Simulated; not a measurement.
# Ni2P2Ca, a composed functional: a self-consistent calculation at fixed positions

Program: an electronic-structure code (development build), plane waves with its own PAW datasets. The cell is a known structure type with other elements put in, at an estimated volume. It was generated, and needn't be a real material.

## Input

Lengths are in Å, energies in eV and positions fractional. Keys for the starting density, mixing and convergence are left out.

```yaml
crystal:
  lattice:
    - [1.94622491, 3.3709606, 0.0]
    - [-1.94622491, 3.3709606, 0.0]
    - [0.0, 0.0, 6.58959669]
  atoms:
    - { symbol: Ni, position: [0.3333, 0.3334, 0.6318], spin: 2.0 }
    - { symbol: Ni, position: [0.6667, 0.6666, 0.3682], spin: -2.0 }
    - { symbol: P, position: [0.3333, 0.3334, 0.2606] }
    - { symbol: P, position: [0.6667, 0.6666, 0.7394] }
    - { symbol: Ca, position: [0.0, 0.0, 0.0] }
kpoints:
  mp_grid: { grid: [5, 5, 3], shift: [0, 0, 0] }
magnetization:
  spin_polarized: true
scf:
  occupations: { method: fermi_dirac }
hamiltonian:
  pseudopotentials: { kind: paw }
  xc: { preset: r2scan0, exx: 0.242 }
basis:
  ecutwfc: 500
```

## Result

- Free energy: -15027.8093 eV per cell, -3005.5619 eV per atom (its zero depends on the PAW datasets)
- Energy extrapolated to zero smearing: -15027.8034 eV per cell
- Valence electrons: 56
- k-points at the start of the run: 24
- Spin: collinear
- Total spin moment of the cell: about 0.0 μB

Electrons near each atom are the smooth valence density's integral over a sphere (radii in Å: Ni 1.38, P 1.39, Ca 1.40). The spheres may overlap, only waves up to 11 Å⁻¹ are summed, and the values aren't ionic charges. The spin moments are the program's own, from other spheres that don't overlap.

| Atom | Electrons | Spin moment, μB |
|---|---|---|
| Ni 1 | 17.51 | 1.58 |
| Ni 2 | 17.51 | -1.58 |
| P 3 | 4.83 | -0.07 |
| P 4 | 4.83 | 0.07 |
| Ca 5 | 8.53 | 0.00 |

Long-wave Fourier components of the smooth valence density, as the integral over the cell of the density times exp(-iG·r), in electrons:

| h k l | d, Å | Re | Im |
|---|---|---|---|
| 0 0 1 | 6.590 | -14.6 | 0.00 |
| 1 1 0 | 3.371 | -10.4 | 0.00 |
| 1 0 0 | 3.371 | -10.4 | 0.00 |
| 0 1 0 | 3.371 | -10.4 | 0.00 |
| 0 0 2 | 3.295 | -0.82 | 0.00 |
| 1 0 1 | 3.001 | 28.8 | 0.00 |
| 1 0 -1 | 3.001 | 0.76 | 0.00 |
| 1 1 1 | 3.001 | 0.76 | 0.00 |
| 1 1 -1 | 3.001 | 28.8 | 0.00 |
| 0 1 1 | 3.001 | 28.9 | 0.00 |
| 0 1 -1 | 3.001 | 0.78 | 0.00 |
| 1 1 2 | 2.356 | 26.4 | 0.00 |
| 1 1 -2 | 2.356 | -13.8 | 0.00 |
| 1 0 2 | 2.356 | -13.8 | 0.00 |

This state isn't known to be the ground state.
